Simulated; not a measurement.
# As4Cu2Tm2, PBE: a self-consistent calculation at fixed positions

Program: an electronic-structure code (development build), plane waves with its own PAW datasets. The cell is a known structure type with other elements put in, at an estimated volume. It was generated, and needn't be a real material.

## Input

Lengths are in Å, energies in eV and positions fractional. Keys for the starting density, mixing and convergence are left out.

```yaml
crystal:
  lattice:
    - [3.89071528, 0.0, 0.0]
    - [0.0, 3.89071528, 0.0]
    - [0.0, 0.0, 9.87230572]
  atoms:
    - { symbol: As, position: [0.25, 0.25, 0.6581], spin: 0.0 }
    - { symbol: As, position: [0.75, 0.75, 0.3419], spin: 0.0 }
    - { symbol: Cu, position: [0.75, 0.25, 0.5], spin: 1.0 }
    - { symbol: Cu, position: [0.25, 0.75, 0.5], spin: -1.0 }
    - { symbol: Tm, position: [0.25, 0.25, 0.23844], spin: 2.0 }
    - { symbol: Tm, position: [0.75, 0.75, 0.76156], spin: -2.0 }
    - { symbol: As, position: [0.75, 0.25, 0.0], spin: 0.0 }
    - { symbol: As, position: [0.25, 0.75, 0.0], spin: 0.0 }
kpoints:
  mp_grid: { grid: [5, 5, 2], shift: [0.0, 0.0, 0.5] }
magnetization:
  spin_polarized: true
scf:
  occupations: { method: fermi_dirac }
hamiltonian:
  pseudopotentials: { kind: paw }
  xc: pbe
basis:
  ecutwfc: 420
```

## Result

- Free energy: -58503.8813 eV per cell, -7312.9852 eV per atom (its zero depends on the PAW datasets)
- Energy extrapolated to zero smearing: -58503.6556 eV per cell
- Valence electrons: 144
- k-points at the start of the run: 9
- Spin: collinear
- Total spin moment of the cell: about 0.0 μB

Electrons near each atom are the smooth valence density's integral over a sphere (radii in Å: As 1.40, Cu 1.40, Tm 1.40). The spheres may overlap, only waves up to 11 Å⁻¹ are summed, and the values aren't ionic charges. The spin moments are the program's own, from other spheres that don't overlap.

| Atom | Electrons | Spin moment, μB |
|---|---|---|
| As 1 | 14.26 | -0.01 |
| As 2 | 14.26 | 0.01 |
| Cu 3 | 18.69 | 0.00 |
| Cu 4 | 18.69 | 0.00 |
| Tm 5 | 20.85 | 1.44 |
| Tm 6 | 20.85 | -1.44 |
| As 7 | 14.04 | -0.01 |
| As 8 | 14.04 | 0.01 |

Long-wave Fourier components of the smooth valence density, as its integral over the cell times exp(-iG·r), in electrons:

| h k l | d, Å | Re | Im |
|---|---|---|---|
| 0 0 1 | 9.872 | -20.7 | 0.00 |
| 0 0 2 | 4.936 | 10.6 | 0.00 |
| 0 1 1 | 3.620 | -15.7 | 0.00 |
| 0 1 -1 | 3.620 | 15.7 | 0.00 |
| 1 0 1 | 3.620 | -15.7 | 0.00 |
| 1 0 -1 | 3.620 | 15.7 | 0.00 |
| 0 0 3 | 3.291 | 4.73 | 0.00 |
| 0 1 2 | 3.056 | -23.2 | 0.00 |
| 0 1 -2 | 3.056 | 23.2 | 0.00 |
| 1 0 2 | 3.056 | -23.2 | 0.00 |
| 1 0 -2 | 3.056 | 23.2 | 0.00 |
| 1 1 0 | 2.751 | -1.85 | 0.00 |
| 1 -1 0 | 2.751 | 1.85 | 0.00 |
| 1 1 1 | 2.650 | -1.02 | 0.00 |

This state isn't known to be the ground state. An open f shell has many self-consistent states, and a run often ends in a higher one.
